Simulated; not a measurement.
# CsBiF3, r2SCAN: a self-consistent calculation at fixed positions

Program: an electronic-structure code (development build), plane waves with its own PAW datasets. The cell is a known structure type with other elements put in, at an estimated volume. It was generated, and needn't be a real material.

## Input

Lengths are in Å, energies in eV and positions fractional. Keys for the starting density, mixing and convergence are left out.

```yaml
crystal:
  lattice:
    - [4.628617, 0.0, 0.0]
    - [0.0, 4.628617, 0.0]
    - [0.0, 0.0, 4.628617]
  atoms:
    - { symbol: Cs, position: [0.0, 0.0, 0.0] }
    - { symbol: Bi, position: [0.5, 0.5, 0.5] }
    - { symbol: F, position: [0.0, 0.5, 0.5] }
    - { symbol: F, position: [0.5, 0.0, 0.5] }
    - { symbol: F, position: [0.5, 0.5, 0.0] }
kpoints:
  mp_grid: { grid: [4, 4, 4], shift: [0.0, 0.0, 0.0] }
magnetization:
  spin_polarized: false
scf:
  occupations: { method: fermi_dirac, width: 0.0311 }
  lower_state_search: "off"
hamiltonian:
  pseudopotentials: { kind: paw }
  xc: r2scan
basis:
  ecutwfc: 500
```

## Result

- Free energy: -20528.5022 eV per cell, -4105.7004 eV per atom (its zero depends on the PAW datasets)
- Energy extrapolated to zero smearing: -20528.4986 eV per cell
- Valence electrons: 45
- k-points at the start of the run: 10
- Spin: not polarised

Electrons near each atom are the smooth valence density's integral over a sphere (radii in Å: Cs 1.40, Bi 1.40, F 0.96). The spheres may overlap, only waves up to 11 Å⁻¹ are summed, and the values aren't ionic charges.

| Atom | Electrons |
|---|---|
| Cs 1 | 6.69 |
| Bi 2 | 12.71 |
| F 3 | 6.72 |
| F 4 | 6.72 |
| F 5 | 6.72 |

Long-wave Fourier components of the smooth valence density, as its integral over the cell times exp(-iG·r), in electrons:

| h k l | d, Å | Re | Im |
|---|---|---|---|
| 0 0 1 | 4.629 | -11.9 | 0.00 |
| 0 1 0 | 4.629 | -11.9 | 0.00 |
| 1 0 0 | 4.629 | -11.9 | 0.00 |
| 0 1 1 | 3.273 | 6.30 | 0.00 |
| 0 1 -1 | 3.273 | 6.30 | 0.00 |
| 1 0 1 | 3.273 | 6.30 | 0.00 |
| 1 0 -1 | 3.273 | 6.30 | 0.00 |
| 1 1 0 | 3.273 | 6.30 | 0.00 |
| 1 -1 0 | 3.273 | 6.30 | 0.00 |
| 1 1 1 | 2.672 | 10.8 | 0.00 |
| 1 1 -1 | 2.672 | 10.8 | 0.00 |
| 1 -1 1 | 2.672 | 10.8 | 0.00 |
| 1 -1 -1 | 2.672 | 10.8 | 0.00 |
| 0 0 2 | 2.314 | 20.9 | 0.00 |

This state isn't known to be the ground state.
